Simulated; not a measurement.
# Se3SrHf, r2SCAN: a self-consistent calculation at fixed positions

Program: an electronic-structure code (development build), plane waves with its own PAW datasets. The cell is a known structure type with other elements put in, at an estimated volume. It was generated, and needn't be a real material.

## Input

Lengths are in Å, energies in eV and positions fractional. Keys for the starting density, mixing and convergence are left out.

```yaml
crystal:
  lattice:
    - [4.986723, 0.0, 0.0]
    - [0.0, 4.986723, 0.0]
    - [0.0, 0.0, 4.986723]
  atoms:
    - { symbol: Se, position: [0.5, 0.0, 0.0] }
    - { symbol: Se, position: [0.0, 0.5, 0.0] }
    - { symbol: Se, position: [0.0, 0.0, 0.5] }
    - { symbol: Sr, position: [0.5, 0.5, 0.5] }
    - { symbol: Hf, position: [0.0, 0.0, 0.0] }
kpoints:
  mp_grid: { grid: [4, 4, 4], shift: [0.0, 0.0, 0.0] }
magnetization:
  spin_polarized: false
scf:
  occupations: { method: cold, width: 0.0259 }
  lower_state_search: "off"
hamiltonian:
  pseudopotentials: { kind: paw }
  xc: r2scan
basis:
  ecutwfc: 500
```

## Result

- Free energy: -35730.3854 eV per cell, -7146.0771 eV per atom (its zero depends on the PAW datasets)
- Energy extrapolated to zero smearing: -35730.3854 eV per cell
- Valence electrons: 84
- k-points at the start of the run: 10
- Spin: not polarised

Electrons near each atom are the smooth valence density's integral over a sphere (radii in Å: Se 1.40, Sr 1.40, Hf 1.40). The spheres may overlap, only waves up to 11 Å⁻¹ are summed, and the values aren't ionic charges.

| Atom | Electrons |
|---|---|
| Se 1 | 15.38 |
| Se 2 | 15.38 |
| Se 3 | 15.38 |
| Sr 4 | 7.92 |
| Hf 5 | 24.25 |

Long-wave Fourier components of the smooth valence density, as the integral over the cell of the density times exp(-iG·r), in electrons:

| h k l | d, Å | Re | Im |
|---|---|---|---|
| 0 0 1 | 4.987 | 28.7 | 0.00 |
| 0 1 0 | 4.987 | 28.7 | 0.00 |
| 1 0 0 | 4.987 | 28.7 | 0.00 |
| 0 1 1 | 3.526 | 12.3 | 0.00 |
| 0 1 -1 | 3.526 | 12.3 | 0.00 |
| 1 0 1 | 3.526 | 12.3 | 0.00 |
| 1 0 -1 | 3.526 | 12.3 | 0.00 |
| 1 1 0 | 3.526 | 12.3 | 0.00 |
| 1 -1 0 | 3.526 | 12.3 | 0.00 |
| 1 1 1 | 2.879 | -19.5 | 0.00 |
| 1 1 -1 | 2.879 | -19.5 | 0.00 |
| 1 -1 1 | 2.879 | -19.5 | 0.00 |
| 1 -1 -1 | 2.879 | -19.5 | 0.00 |
| 0 0 2 | 2.493 | 47.4 | 0.00 |

This state isn't known to be the ground state.
